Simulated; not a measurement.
# H2Y2CMg4S4, PBE: a self-consistent calculation at fixed positions

Program: an electronic-structure code (development build), plane waves with its own PAW datasets. The cell is a stack of two films. It was generated, and needn't be a real material.

## Input

Lengths are in Å, energies in eV and positions fractional. Keys for the starting density, mixing and convergence are left out.

```yaml
crystal:
  lattice:
    - [3.732306, -0.114863, 0.231637]
    - [0.1754, -5.684869, 0.152157]
    - [0.684863, -0.294605, 11.09635]
  atoms:
    - { symbol: H, position: [0.042858, 0.954571, 0.055813] }
    - { symbol: H, position: [0.514899, 0.70442, 0.16174] }
    - { symbol: "Y", position: [0.069077, 0.556891, 0.053151] }
    - { symbol: "Y", position: [0.529947, 0.090303, 0.160648] }
    - { symbol: C, position: [0.977987, 0.342488, 0.26274] }
    - { symbol: Mg, position: [0.079048, 0.478094, 0.424602] }
    - { symbol: Mg, position: [0.62073, 0.006076, 0.584268] }
    - { symbol: Mg, position: [0.116221, 0.469095, 0.751816] }
    - { symbol: Mg, position: [0.64107, 0.984386, 0.897046] }
    - { symbol: S, position: [0.137992, 0.995265, 0.429593] }
    - { symbol: S, position: [0.635645, 0.494673, 0.586714] }
    - { symbol: S, position: [0.105629, 0.980164, 0.75278] }
    - { symbol: S, position: [0.624506, 0.476704, 0.918261] }
kpoints:
  mp_grid: { grid: [5, 3, 2], shift: [0.0, 0.5, 0.0] }
magnetization:
  spin_polarized: false
scf:
  occupations: { method: fermi_dirac }
  lower_state_search: "off"
hamiltonian:
  pseudopotentials: { kind: paw }
  xc: pbe
basis:
  ecutwfc: 420
```

## Result

- Free energy: -19290.6081 eV per cell, -1483.8929 eV per atom (its zero depends on the PAW datasets)
- Energy extrapolated to zero smearing: -19290.5177 eV per cell
- Valence electrons: 92
- k-points at the start of the run: 16
- Spin: not polarised

Electrons near each atom are the smooth valence density's integral over a sphere (radii in Å: H 0.66, Y 1.40, C 1.06, Mg 1.40, S 1.32). The spheres may overlap, only waves up to 11 Å⁻¹ are summed, and the values aren't ionic charges.

| Atom | Electrons |
|---|---|
| H 1 | 0.64 |
| H 2 | 0.64 |
| Y 3 | 9.12 |
| Y 4 | 8.86 |
| C 5 | 3.41 |
| Mg 6 | 9.08 |
| Mg 7 | 8.94 |
| Mg 8 | 8.91 |
| Mg 9 | 9.14 |
| S 10 | 5.28 |
| S 11 | 5.42 |
| S 12 | 5.47 |
| S 13 | 5.59 |

Long-wave Fourier components of the smooth valence density, as its integral over the cell times exp(-iG·r), in electrons:

| h k l | d, Å | Re | Im |
|---|---|---|---|
| 0 0 1 | 11.023 | 2.20 | 7.63 |
| 0 1 0 | 5.672 | -1.85 | -5.87 |
| 0 0 2 | 5.511 | 5.79 | -2.03 |
| 0 1 1 | 5.144 | -4.14 | 4.28 |
| 0 1 -1 | 4.948 | 4.18 | 1.22 |
| 0 1 2 | 4.050 | -1.36 | 1.97 |
| 0 1 -2 | 3.862 | -0.42 | 10.3 |
| 1 0 0 | 3.706 | 4.70 | 1.59 |
| 0 0 3 | 3.674 | -7.43 | -4.44 |
| 1 0 1 | 3.649 | -8.83 | 0.83 |
| 1 0 -1 | 3.391 | -1.11 | 5.94 |
| 1 0 2 | 3.264 | -0.66 | 16.2 |
| 1 1 0 | 3.187 | -22.4 | 13.6 |
| 1 1 1 | 3.174 | -4.24 | 5.88 |

This state isn't known to be the ground state.
